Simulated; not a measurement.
# SiP, r2SCAN: a self-consistent calculation at fixed positions

Program: an electronic-structure code (development build), plane waves with its own PAW datasets. The cell is a known structure type with other elements put in, at an estimated volume. It was generated, and needn't be a real material.

## Input

Lengths are in Å, energies in eV and positions fractional. Keys for the starting density, mixing and convergence are left out.

```yaml
crystal:
  lattice:
    - [0.0, 2.705825, 2.705825]
    - [2.705825, 0.0, 2.705825]
    - [2.705825, 2.705825, 0.0]
  atoms:
    - { symbol: Si, position: [0.0, 0.0, 0.0] }
    - { symbol: P, position: [0.25, 0.25, 0.25] }
kpoints:
  mp_grid: { grid: [6, 6, 6], shift: [0.0, 0.0, 0.0] }
magnetization:
  spin_polarized: false
scf:
  occupations: { method: methfessel_paxton, width: 0.072 }
  lower_state_search: "off"
hamiltonian:
  pseudopotentials: { kind: paw }
  xc: r2scan
basis:
  ecutwfc: 500
```

## Result

- Free energy: -1397.7639 eV per cell, -698.8820 eV per atom (its zero depends on the PAW datasets)
- Energy extrapolated to zero smearing: -1397.7631 eV per cell
- Valence electrons: 9
- k-points at the start of the run: 16
- Spin: not polarised

Electrons near each atom are the smooth valence density's integral over a sphere (radii in Å: Si 1.40, P 1.39). The spheres may overlap, only waves up to 11 Å⁻¹ are summed, and the values aren't ionic charges.

| Atom | Electrons |
|---|---|
| Si 1 | 3.45 |
| P 2 | 4.71 |

Long-wave Fourier components of the smooth valence density, as the integral over the cell of the density times exp(-iG·r), in electrons:

| h k l | d, Å | Re | Im |
|---|---|---|---|
| 0 0 1 | 3.124 | 1.13 | -1.92 |
| 0 1 0 | 3.124 | 1.13 | -1.92 |
| 1 0 0 | 3.124 | 1.13 | -1.92 |
| 1 1 1 | 3.124 | 1.13 | 1.92 |
| 0 1 1 | 2.706 | -0.63 | 0.00 |
| 1 0 1 | 2.706 | -0.63 | 0.00 |
| 1 1 0 | 2.706 | -0.63 | 0.00 |
| 0 1 -1 | 1.913 | 0.16 | 0.00 |
| 1 0 -1 | 1.913 | 0.16 | 0.00 |
| 1 1 2 | 1.913 | 0.16 | 0.00 |
| 1 2 1 | 1.913 | 0.16 | 0.00 |
| 1 -1 0 | 1.913 | 0.16 | 0.00 |
| 2 1 1 | 1.913 | 0.16 | 0.00 |
| 0 1 2 | 1.632 | -0.23 | -0.17 |

This state isn't known to be the ground state.
